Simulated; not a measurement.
# CdCrF6, a composed functional +U: a self-consistent calculation at fixed positions

Program: an electronic-structure code (development build), plane waves with its own PAW datasets. The cell is a slab in vacuum. It was generated, and needn't be a real material.

## Input

Lengths are in Å, energies in eV and positions fractional. Keys for the starting density, mixing and convergence are left out.

```yaml
crystal:
  lattice:
    - [5.45221, 0.0, 0.0]
    - [-2.30798, 4.519245, 0.0]
    - [0.0, 0.0, 11.754315]
  atoms:
    - { symbol: Cd, position: [0.283162, 0.790623, 0.290939] }
    - { symbol: Cr, position: [0.932041, 0.125646, 0.101329] }
    - { symbol: F, position: [0.510831, 0.522389, 0.336005] }
    - { symbol: F, position: [0.612704, 0.117844, 0.184567] }
    - { symbol: F, position: [0.729209, 0.709393, 0.080475] }
    - { symbol: F, position: [0.013255, 0.992564, 0.232126] }
    - { symbol: F, position: [0.217238, 0.110735, 0.023574] }
    - { symbol: F, position: [0.106343, 0.492145, 0.13426] }
kpoints:
  mp_grid: { grid: [4, 4, 1], shift: [0.5, 0.0, 0.0] }
magnetization:
  spin_polarized: true
scf:
  occupations: { method: fermi_dirac }
hamiltonian:
  pseudopotentials: { kind: paw }
  xc: { exchange: r2scan, correlation: pbesol }
  hubbard:
    projectors: all-electron-ortho-atomic
    sites: [{ species: Cr, l: d, u_eff: 7.0 }]
basis:
  ecutwfc: 500
```

## Result

- Free energy: -16525.8836 eV per cell, -2065.7355 eV per atom (its zero depends on the PAW datasets)
- Energy extrapolated to zero smearing: -16525.8133 eV per cell
- Valence electrons: 76
- k-points at the start of the run: 8
- Spin: collinear
- Total spin moment of the cell: about 2.0 μB

Electrons near each atom are the smooth valence density's integral over a sphere (radii in Å: Cd 1.40, Cr 1.40, F 0.96). The spheres may overlap, only waves up to 11 Å⁻¹ are summed, and the values aren't ionic charges. The spin moments are the program's own, from other spheres that don't overlap.

| Atom | Electrons | Spin moment, μB |
|---|---|---|
| Cd 1 | 18.35 | 0.00 |
| Cr 2 | 14.58 | 2.09 |
| F 3 | 6.59 | -0.20 |
| F 4 | 6.75 | -0.04 |
| F 5 | 6.65 | -0.27 |
| F 6 | 6.79 | -0.01 |
| F 7 | 6.70 | -0.17 |
| F 8 | 6.83 | -0.05 |

Eigenvalues of the Hubbard occupation matrices (spin up; spin down):

- Cr 2 3d: 0.20 0.30 0.80 0.97 0.97; 0.06 0.07 0.09 0.15 0.22

Long-wave Fourier components of the smooth valence density, as its integral over the cell times exp(-iG·r), in electrons:

| h k l | d, Å | Re | Im |
|---|---|---|---|
| 0 0 1 | 11.754 | 23.5 | -55.3 |
| 0 0 2 | 5.877 | -16.9 | -17.6 |
| 1 0 0 | 4.856 | 7.23 | -11.4 |
| 0 1 0 | 4.519 | 13.4 | 6.56 |
| 1 0 1 | 4.488 | 5.09 | 3.04 |
| 1 0 -1 | 4.488 | 24.4 | 8.16 |
| 1 -1 0 | 4.476 | 0.82 | 8.31 |
| 0 1 1 | 4.218 | 19.6 | -19.6 |
| 0 1 -1 | 4.218 | 0.56 | -2.11 |
| 1 -1 1 | 4.183 | 15.9 | 12.8 |
| 1 -1 -1 | 4.183 | 2.31 | -1.03 |
| 0 0 3 | 3.918 | 6.32 | -3.43 |
| 1 0 2 | 3.743 | 19.0 | -8.64 |
| 1 0 -2 | 3.743 | -7.65 | 27.7 |

This state isn't known to be the ground state.
